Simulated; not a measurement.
# PdRb2Cl6, PBE: a self-consistent calculation at fixed positions

Program: an electronic-structure code (development build), plane waves with its own PAW datasets. The cell is a known structure type with other elements put in, then strained and with its atoms displaced. It was generated, and needn't be a real material.

## Input

Lengths are in Å, energies in eV and positions fractional. Keys for the starting density, mixing and convergence are left out.

```yaml
crystal:
  lattice:
    - [0.007814, 4.952601, 4.895961]
    - [4.708118, 0.126475, 4.777301]
    - [4.64414, 4.769962, 0.190453]
  atoms:
    - { symbol: Pd, position: [0.005369, 0.963886, 0.007774] }
    - { symbol: Rb, position: [0.221274, 0.255449, 0.27481] }
    - { symbol: Rb, position: [0.778453, 0.763004, 0.696618] }
    - { symbol: Cl, position: [0.748057, 0.256625, 0.249889] }
    - { symbol: Cl, position: [0.270439, 0.749939, 0.231962] }
    - { symbol: Cl, position: [0.27111, 0.722581, 0.787597] }
    - { symbol: Cl, position: [0.757721, 0.241459, 0.755759] }
    - { symbol: Cl, position: [0.24187, 0.260556, 0.721676] }
    - { symbol: Cl, position: [0.735046, 0.76577, 0.277583] }
kpoints:
  mp_grid: { grid: [3, 4, 4], shift: [0.5, 0.0, 0.0] }
magnetization:
  spin_polarized: false
scf:
  occupations: { method: fermi_dirac }
  lower_state_search: "off"
hamiltonian:
  pseudopotentials: { kind: paw }
  xc: pbe
basis:
  ecutwfc: 420
```

## Result

- Free energy: -19993.6075 eV per cell, -2221.5119 eV per atom (its zero depends on the PAW datasets)
- Energy extrapolated to zero smearing: -19993.5987 eV per cell
- Valence electrons: 78
- k-points at the start of the run: 26
- Spin: not polarised

Electrons near each atom are the smooth valence density's integral over a sphere (radii in Å: Pd 1.40, Rb 1.40, Cl 1.28). The spheres may overlap, only waves up to 11 Å⁻¹ are summed, and the values aren't ionic charges.

| Atom | Electrons |
|---|---|
| Pd 1 | 17.46 |
| Rb 2 | 7.49 |
| Rb 3 | 7.49 |
| Cl 4 | 6.16 |
| Cl 5 | 6.19 |
| Cl 6 | 6.31 |
| Cl 7 | 6.18 |
| Cl 8 | 6.15 |
| Cl 9 | 6.26 |

Long-wave Fourier components of the smooth valence density, as the integral over the cell of the density times exp(-iG·r), in electrons:

| h k l | d, Å | Re | Im |
|---|---|---|---|
| 1 1 1 | 5.590 | 19.0 | 2.02 |
| 1 0 0 | 5.577 | 16.4 | -0.43 |
| 0 1 0 | 5.399 | 14.6 | 3.24 |
| 0 0 1 | 5.302 | 12.2 | -1.17 |
| 1 0 1 | 4.790 | 12.2 | -2.90 |
| 1 1 0 | 4.734 | 12.6 | 3.06 |
| 0 1 1 | 4.671 | 12.4 | 2.64 |
| 2 1 1 | 3.482 | 13.8 | 0.74 |
| 1 -1 0 | 3.366 | 13.3 | 0.51 |
| 1 2 1 | 3.352 | 13.0 | 5.42 |
| 1 1 2 | 3.324 | 13.1 | 3.92 |
| 1 0 -1 | 3.299 | 12.7 | -2.57 |
| 0 1 -1 | 3.263 | 12.4 | 4.16 |
| 2 0 1 | 2.938 | 9.57 | -0.85 |

This state isn't known to be the ground state.
